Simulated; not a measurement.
# Lu, a composed functional: a self-consistent calculation at fixed positions

Program: an electronic-structure code (development build), plane waves with its own PAW datasets. The cell is a known structure type with other elements put in, at an estimated volume. It was generated, and needn't be a real material.

## Input

Lengths are in Å, energies in eV and positions fractional. Keys for the starting density, mixing and convergence are left out.

```yaml
crystal:
  lattice:
    - [-1.939365, 1.939365, 1.939365]
    - [1.939365, -1.939365, 1.939365]
    - [1.939365, 1.939365, -1.939365]
  atoms:
    - { symbol: Lu, position: [0.0, 0.0, 0.0] }
kpoints:
  mp_grid: { grid: [7, 7, 7], shift: [0.0, 0.0, 0.0] }
magnetization:
  spin_polarized: false
scf:
  occupations: { method: fermi_dirac }
  lower_state_search: "off"
hamiltonian:
  pseudopotentials: { kind: paw }
  xc: { exchange: r2scan, correlation: pbe }
basis:
  ecutwfc: 500
```

## Result

- Free energy: -14741.3401 eV per cell, -14741.3401 eV per atom (its zero depends on the PAW datasets)
- Energy extrapolated to zero smearing: -14741.3121 eV per cell
- Valence electrons: 25
- k-points at the start of the run: 20
- Spin: not polarised

Electrons near each atom are the smooth valence density's integral over a sphere (radii in Å: Lu 1.40). The spheres may overlap, only waves up to 11 Å⁻¹ are summed, and the values aren't ionic charges.

| Atom | Electrons |
|---|---|
| Lu 1 | 22.81 |

Long-wave Fourier components of the smooth valence density, as its integral over the cell times exp(-iG·r), in electrons:

| h k l | d, Å | Re | Im |
|---|---|---|---|
| 0 0 1 | 2.743 | 16.2 | 0.00 |
| 0 1 0 | 2.743 | 16.2 | 0.00 |
| 0 1 -1 | 2.743 | 16.2 | 0.00 |
| 1 0 0 | 2.743 | 16.2 | 0.00 |
| 1 0 -1 | 2.743 | 16.2 | 0.00 |
| 1 -1 0 | 2.743 | 16.2 | 0.00 |
| 1 1 -1 | 1.939 | 12.3 | 0.00 |
| 1 -1 1 | 1.939 | 12.3 | 0.00 |
| 1 -1 -1 | 1.939 | 12.3 | 0.00 |
| 0 1 1 | 1.583 | 9.38 | 0.00 |
| 0 1 -2 | 1.583 | 9.38 | 0.00 |
| 1 0 1 | 1.583 | 9.38 | 0.00 |
| 1 0 -2 | 1.583 | 9.38 | 0.00 |
| 1 -2 0 | 1.583 | 9.38 | 0.00 |

This state isn't known to be the ground state.
